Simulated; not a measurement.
# Th4Te4, PBE: a self-consistent calculation at fixed positions

Program: an electronic-structure code (development build), plane waves with its own PAW datasets. The cell is disordered. It was generated, and needn't be a real material.

## Input

Lengths are in Å, energies in eV and positions fractional. Keys for the starting density, mixing and convergence are left out.

```yaml
crystal:
  lattice:
    - [6.76811, -0.122114, 0.216834]
    - [-1.072711, 6.207468, -1.89191]
    - [-0.599952, 1.501502, 5.047545]
  atoms:
    - { symbol: Th, position: [0.147758, 0.511723, 0.3632] }
    - { symbol: Th, position: [0.699773, 0.719329, 0.325492] }
    - { symbol: Th, position: [0.516177, 0.399602, 0.809689] }
    - { symbol: Th, position: [0.214406, 0.007983, 0.118215] }
    - { symbol: Te, position: [0.474997, 0.92428, 0.698507] }
    - { symbol: Te, position: [0.957345, 0.625843, 0.846998] }
    - { symbol: Te, position: [0.005319, 0.071107, 0.593775] }
    - { symbol: Te, position: [0.71931, 0.256363, 0.366538] }
kpoints:
  mp_grid: { grid: [3, 3, 4], shift: [0.5, 0.5, 0.5] }
magnetization:
  spin_polarized: false
scf:
  occupations: { method: fermi_dirac }
  lower_state_search: "off"
hamiltonian:
  pseudopotentials: { kind: paw }
  xc: pbe
basis:
  ecutwfc: 420
```

## Result

- Free energy: -80856.7230 eV per cell, -10107.0904 eV per atom (its zero depends on the PAW datasets)
- Energy extrapolated to zero smearing: -80856.5811 eV per cell
- Valence electrons: 112
- k-points at the start of the run: 18
- Spin: not polarised

Electrons near each atom are the smooth valence density's integral over a sphere (radii in Å: Th 1.40, Te 1.40). The spheres may overlap, only waves up to 11 Å⁻¹ are summed, and the values aren't ionic charges.

| Atom | Electrons |
|---|---|
| Th 1 | 8.66 |
| Th 2 | 8.67 |
| Th 3 | 8.66 |
| Th 4 | 8.66 |
| Te 5 | 14.27 |
| Te 6 | 14.35 |
| Te 7 | 14.39 |
| Te 8 | 14.36 |

Long-wave Fourier components of the smooth valence density, as its integral over the cell times exp(-iG·r), in electrons:

| h k l | d, Å | Re | Im |
|---|---|---|---|
| 1 0 0 | 6.625 | 6.56 | 8.15 |
| 0 1 0 | 6.459 | 5.47 | 0.17 |
| 0 0 1 | 5.280 | -16.5 | 9.58 |
| 1 -1 0 | 5.135 | -8.81 | -11.1 |
| 1 0 -1 | 4.316 | -5.70 | -7.42 |
| 1 1 0 | 4.242 | 0.01 | -5.68 |
| 0 1 -1 | 4.097 | -0.32 | 4.04 |
| 0 1 1 | 4.078 | -17.8 | 16.7 |
| 1 0 1 | 3.964 | 3.87 | -9.80 |
| 1 -1 -1 | 3.804 | -2.50 | -17.2 |
| 1 -1 1 | 3.569 | 4.76 | -16.3 |
| 1 1 -1 | 3.406 | -12.3 | 12.7 |
| 2 0 0 | 3.312 | 14.6 | -6.19 |
| 0 2 0 | 3.229 | 7.91 | -7.33 |

This state isn't known to be the ground state.
